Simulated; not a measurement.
# Sr2S2, PBEsol: a self-consistent calculation at fixed positions

Program: an electronic-structure code (development build), plane waves with its own PAW datasets. The cell is a known structure type with other elements put in, then strained and with its atoms displaced. It was generated, and needn't be a real material.

## Input

Lengths are in Å, energies in eV and positions fractional. Keys for the starting density, mixing and convergence are left out.

```yaml
crystal:
  lattice:
    - [3.940069, -0.025423, -0.039961]
    - [-0.025423, 3.93346, 0.002982]
    - [-0.07103, 0.0053, 7.114689]
  atoms:
    - { symbol: Sr, position: [0.993023, 0.483281, 0.193586] }
    - { symbol: Sr, position: [0.501737, 0.030128, 0.805805] }
    - { symbol: S, position: [0.97995, 0.514838, 0.691353] }
    - { symbol: S, position: [0.5306, 0.002871, 0.32536] }
kpoints:
  mp_grid: { grid: [5, 5, 3], shift: [0.5, 0.5, 0.0] }
magnetization:
  spin_polarized: false
scf:
  occupations: { method: fermi_dirac }
  lower_state_search: "off"
hamiltonian:
  pseudopotentials: { kind: paw }
  xc: pbesol
basis:
  ecutwfc: 420
```

## Result

- Free energy: -8760.7322 eV per cell, -2190.1830 eV per atom (its zero depends on the PAW datasets)
- Energy extrapolated to zero smearing: -8760.7322 eV per cell
- Valence electrons: 32
- k-points at the start of the run: 38
- Spin: not polarised

Electrons near each atom are the smooth valence density's integral over a sphere (radii in Å: Sr 1.40, S 1.32). The spheres may overlap, only waves up to 11 Å⁻¹ are summed, and the values aren't ionic charges.

| Atom | Electrons |
|---|---|
| Sr 1 | 8.08 |
| Sr 2 | 8.09 |
| S 3 | 5.29 |
| S 4 | 5.27 |

Long-wave Fourier components of the smooth valence density, as the integral over the cell of the density times exp(-iG·r), in electrons:

| h k l | d, Å | Re | Im |
|---|---|---|---|
| 0 0 1 | 7.114 | 1.30 | 0.24 |
| 1 0 0 | 3.939 | 0.04 | 1.56 |
| 0 1 0 | 3.933 | -0.06 | -1.48 |
| 0 0 2 | 3.557 | -13.4 | 0.48 |
| 1 0 -1 | 3.476 | -0.02 | 3.73 |
| 0 1 1 | 3.444 | -0.29 | 3.25 |
| 0 1 -1 | 3.440 | -0.45 | -4.48 |
| 1 0 1 | 3.417 | 0.67 | -4.35 |
| 1 -1 0 | 2.801 | -13.0 | -0.59 |
| 1 1 0 | 2.766 | -12.7 | 0.61 |
| 1 0 -2 | 2.667 | -0.24 | 7.53 |
| 0 1 2 | 2.640 | 0.68 | 8.77 |
| 0 1 -2 | 2.636 | -0.05 | -7.20 |
| 1 -1 -1 | 2.620 | -2.87 | -0.14 |

This state isn't known to be the ground state.
